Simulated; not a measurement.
# Ge2V2O6, LDA +U: a self-consistent calculation at fixed positions

Program: an electronic-structure code (development build), plane waves with its own PAW datasets. The cell is a known structure type with other elements put in, at an estimated volume. It was generated, and needn't be a real material.

## Input

Lengths are in Å, energies in eV and positions fractional. Keys for the starting density, mixing and convergence are left out.

```yaml
crystal:
  lattice:
    - [3.5745108, 3.5745108, 0.0]
    - [3.5745108, -3.5745108, 0.0]
    - [0.0, 0.0, 3.5907759]
  atoms:
    - { symbol: Ge, position: [0.0, 0.0, 0.0] }
    - { symbol: Ge, position: [0.5, 0.5, 0.0] }
    - { symbol: V, position: [0.0, 0.5, 0.5], spin: 1.14 }
    - { symbol: V, position: [0.5, 0.0, 0.5], spin: 1.14 }
    - { symbol: O, position: [0.0, 0.5, 0.0] }
    - { symbol: O, position: [0.5, 0.0, 0.0] }
    - { symbol: O, position: [0.25, 0.25, 0.5] }
    - { symbol: O, position: [0.75, 0.75, 0.5] }
    - { symbol: O, position: [0.25, 0.75, 0.5] }
    - { symbol: O, position: [0.75, 0.25, 0.5] }
kpoints:
  mp_grid: { grid: [4, 4, 5], shift: [0.0, 0.0, 0.0] }
magnetization:
  spin_polarized: true
scf:
  occupations: { method: fermi_dirac }
  lower_state_search: "off"
hamiltonian:
  pseudopotentials: { kind: paw }
  xc: lda
  hubbard:
    projectors: all-electron-ortho-atomic
    sites: [{ species: V, l: d, u_eff: 1.85 }, { species: O, l: p, u_eff: 0.0 }]
    v: [{ species: [V, O], l: [d, p], v: 1.12, r_cut: 2.145 }]
basis:
  ecutwfc: 420
```

## Result

- Free energy: -17483.6124 eV per cell, -1748.3612 eV per atom (its zero depends on the PAW datasets)
- Valence electrons: 90
- Spin: collinear
- Total spin moment of the cell: about 0.3 μB

Electrons near each atom are the smooth valence density's integral over a sphere (radii in Å: Ge 1.40, V 1.40, O 0.95). The spheres may overlap, only waves up to 11 Å⁻¹ are summed, and the values aren't ionic charges. The spin moments are the program's own, from other spheres that don't overlap.

| Atom | Electrons | Spin moment, μB |
|---|---|---|
| Ge 1 | 12.44 | 0.01 |
| Ge 2 | 12.44 | 0.01 |
| V 3 | 15.41 | 0.10 |
| V 4 | 15.41 | 0.10 |
| O 5 | 5.82 | 0.01 |
| O 6 | 5.82 | 0.01 |
| O 7 | 5.83 | 0.00 |
| O 8 | 5.83 | 0.00 |
| O 9 | 5.83 | 0.00 |
| O 10 | 5.83 | 0.00 |

Long-wave Fourier components of the smooth valence density, as its integral over the cell times exp(-iG·r), in electrons:

| h k l | d, Å | Re | Im |
|---|---|---|---|
| 0 0 1 | 3.591 | -7.44 | 0.00 |
| 1 1 0 | 3.575 | -7.42 | 0.00 |
| 1 -1 0 | 3.575 | -7.42 | 0.00 |
| 1 1 1 | 2.533 | 23.9 | 0.00 |
| 1 1 -1 | 2.533 | 23.9 | 0.00 |
| 1 -1 1 | 2.533 | 23.9 | 0.00 |
| 1 -1 -1 | 2.533 | 23.9 | 0.00 |
| 0 2 0 | 2.528 | 23.8 | 0.00 |
| 2 0 0 | 2.528 | 23.8 | 0.00 |
| 0 2 1 | 2.067 | 22.3 | 0.00 |
| 0 2 -1 | 2.067 | 22.3 | 0.00 |
| 2 0 1 | 2.067 | 22.3 | 0.00 |
| 2 0 -1 | 2.067 | 22.3 | 0.00 |
| 0 0 2 | 1.795 | 38.7 | 0.00 |

This state isn't known to be the ground state.
